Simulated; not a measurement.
# SbCl2, PBE: a self-consistent calculation at fixed positions

Program: an electronic-structure code (development build), plane waves with its own PAW datasets. The system is an isolated atom, molecule or cluster in a periodic box.

## Input

Lengths are in Å, energies in eV and positions fractional. Keys for the starting density, mixing and convergence are left out.

```yaml
crystal:
  lattice:
    - [10.250732, 0.0, 0.0]
    - [0.0, 10.100759, 0.0]
    - [0.0, 0.0, 11.682705]
  atoms:
    - { symbol: Sb, position: [0.497748077, 0.507529094, 0.502975399] }
    - { symbol: Cl, position: [0.400529058, 0.59352403, 0.351435384] }
    - { symbol: Cl, position: [0.599470942, 0.40647597, 0.648564616] }
kpoints:
  mp_grid: { grid: [1, 1, 1], shift: [0.0, 0.0, 0.0] }
magnetization:
  spin_polarized: false
scf:
  occupations: { method: fermi_dirac }
  lower_state_search: "off"
hamiltonian:
  pseudopotentials: { kind: paw }
  xc: pbe
basis:
  ecutwfc: 420
```

## Result

- Free energy: -8642.4671 eV per cell, -2880.8224 eV per atom (its zero depends on the PAW datasets)
- Energy extrapolated to zero smearing: -8642.3546 eV per cell
- Valence electrons: 29
- k-points at the start of the run: 1
- Spin: not polarised

Electrons near each atom are the smooth valence density's integral over a sphere (radii in Å: Sb 1.40, Cl 1.28). The spheres may overlap, only waves up to 11 Å⁻¹ are summed, and the values aren't ionic charges.

| Atom | Electrons |
|---|---|
| Sb 1 | 13.18 |
| Cl 2 | 6.29 |
| Cl 3 | 6.27 |

Long-wave Fourier components of the smooth valence density, as its integral over the cell times exp(-iG·r), in electrons:

| h k l | d, Å | Re | Im |
|---|---|---|---|
| 0 0 1 | 11.683 | -22.1 | 0.29 |
| 1 0 0 | 10.251 | -24.8 | -0.19 |
| 0 1 0 | 10.101 | -25.0 | 0.66 |
| 1 0 1 | 7.705 | 13.5 | -0.08 |
| 1 0 -1 | 7.705 | 25.5 | 0.45 |
| 0 1 1 | 7.641 | 25.3 | -0.90 |
| 0 1 -1 | 7.641 | 13.9 | -0.37 |
| 1 1 0 | 7.195 | 25.7 | -0.44 |
| 1 -1 0 | 7.195 | 17.5 | 0.81 |
| 1 1 1 | 6.126 | -19.4 | 0.68 |
| 1 1 -1 | 6.126 | -20.2 | 0.18 |
| 1 -1 1 | 6.126 | -6.07 | -0.54 |
| 1 -1 -1 | 6.126 | -24.2 | -1.02 |
| 0 0 2 | 5.841 | 9.02 | -0.50 |

This state isn't known to be the ground state.
